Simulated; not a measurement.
# Y2In2Se4O2, r2SCAN with spin-orbit coupling: a self-consistent calculation at fixed positions

Program: an electronic-structure code (development build), plane waves with its own PAW datasets. The cell is a known structure type with other elements put in, then strained and with its atoms displaced. It was generated, and needn't be a real material.

## Input

Lengths are in Å, energies in eV and positions fractional. Keys for the starting density, mixing and convergence are left out.

```yaml
crystal:
  lattice:
    - [4.199351, 0.01133, -1.9e-05]
    - [0.011282, 4.16988, -0.005183]
    - [-5.8e-05, -0.016174, 13.097262]
  atoms:
    - { symbol: "Y", position: [0.243675, 0.251884, 0.099772] }
    - { symbol: "Y", position: [0.745541, 0.730411, 0.894832] }
    - { symbol: In, position: [0.235255, 0.253821, 0.611646] }
    - { symbol: In, position: [0.752498, 0.766513, 0.393705] }
    - { symbol: Se, position: [0.247287, 0.262569, 0.421717] }
    - { symbol: Se, position: [0.732017, 0.772404, 0.589205] }
    - { symbol: Se, position: [0.249062, 0.248177, 0.786134] }
    - { symbol: Se, position: [0.743541, 0.758197, 0.209853] }
    - { symbol: O, position: [0.728716, 0.260702, 0.003821] }
    - { symbol: O, position: [0.261281, 0.741601, 0.999986] }
kpoints:
  mp_grid: { grid: [4, 4, 2], shift: [0.5, 0.0, 0.5] }
magnetization:
  noncollinear: true
  spin_orbit: true
scf:
  occupations: { method: fermi_dirac, width: 0.0122 }
hamiltonian:
  pseudopotentials: { kind: paw_fr }
  xc: r2scan
basis:
  ecutwfc: 500
```

## Result

- Free energy: -41963.3839 eV per cell, -4196.3384 eV per atom (its zero depends on the PAW datasets)
- Energy extrapolated to zero smearing: -41963.3839 eV per cell
- Valence electrons: 124
- k-points at the start of the run: 16
- Spin: spinor wavefunctions, with every site's spin moment under 0.01 μB

Electrons near each atom are the smooth valence density's integral over a sphere (radii in Å: Y 1.40, In 1.40, Se 1.40, O 0.95). The spheres may overlap, only waves up to 11 Å⁻¹ are summed, and the values aren't ionic charges.

| Atom | Electrons |
|---|---|
| Y 1 | 8.60 |
| Y 2 | 8.56 |
| In 3 | 11.56 |
| In 4 | 11.43 |
| Se 5 | 15.12 |
| Se 6 | 15.11 |
| Se 7 | 15.21 |
| Se 8 | 15.11 |
| O 9 | 5.61 |
| O 10 | 5.61 |

Long-wave Fourier components of the smooth valence density, as its integral over the cell times exp(-iG·r), in electrons:

| h k l | d, Å | Re | Im |
|---|---|---|---|
| 0 0 1 | 13.097 | -10.4 | 1.47 |
| 0 0 2 | 6.549 | 9.62 | -1.94 |
| 0 0 3 | 4.366 | -2.36 | -1.75 |
| 1 0 0 | 4.199 | -1.68 | -0.09 |
| 0 1 0 | 4.170 | 0.77 | -0.20 |
| 1 0 1 | 3.999 | 14.9 | 0.32 |
| 1 0 -1 | 3.999 | -16.6 | 0.49 |
| 0 1 -1 | 3.976 | -17.9 | 0.74 |
| 0 1 1 | 3.970 | 13.2 | 0.21 |
| 1 0 2 | 3.535 | 2.86 | -0.39 |
| 1 0 -2 | 3.535 | -4.75 | -1.69 |
| 0 1 -2 | 3.521 | -4.40 | 1.13 |
| 0 1 2 | 3.513 | 2.22 | -3.15 |
| 0 0 4 | 3.274 | -12.8 | 2.15 |

This state isn't known to be the ground state.
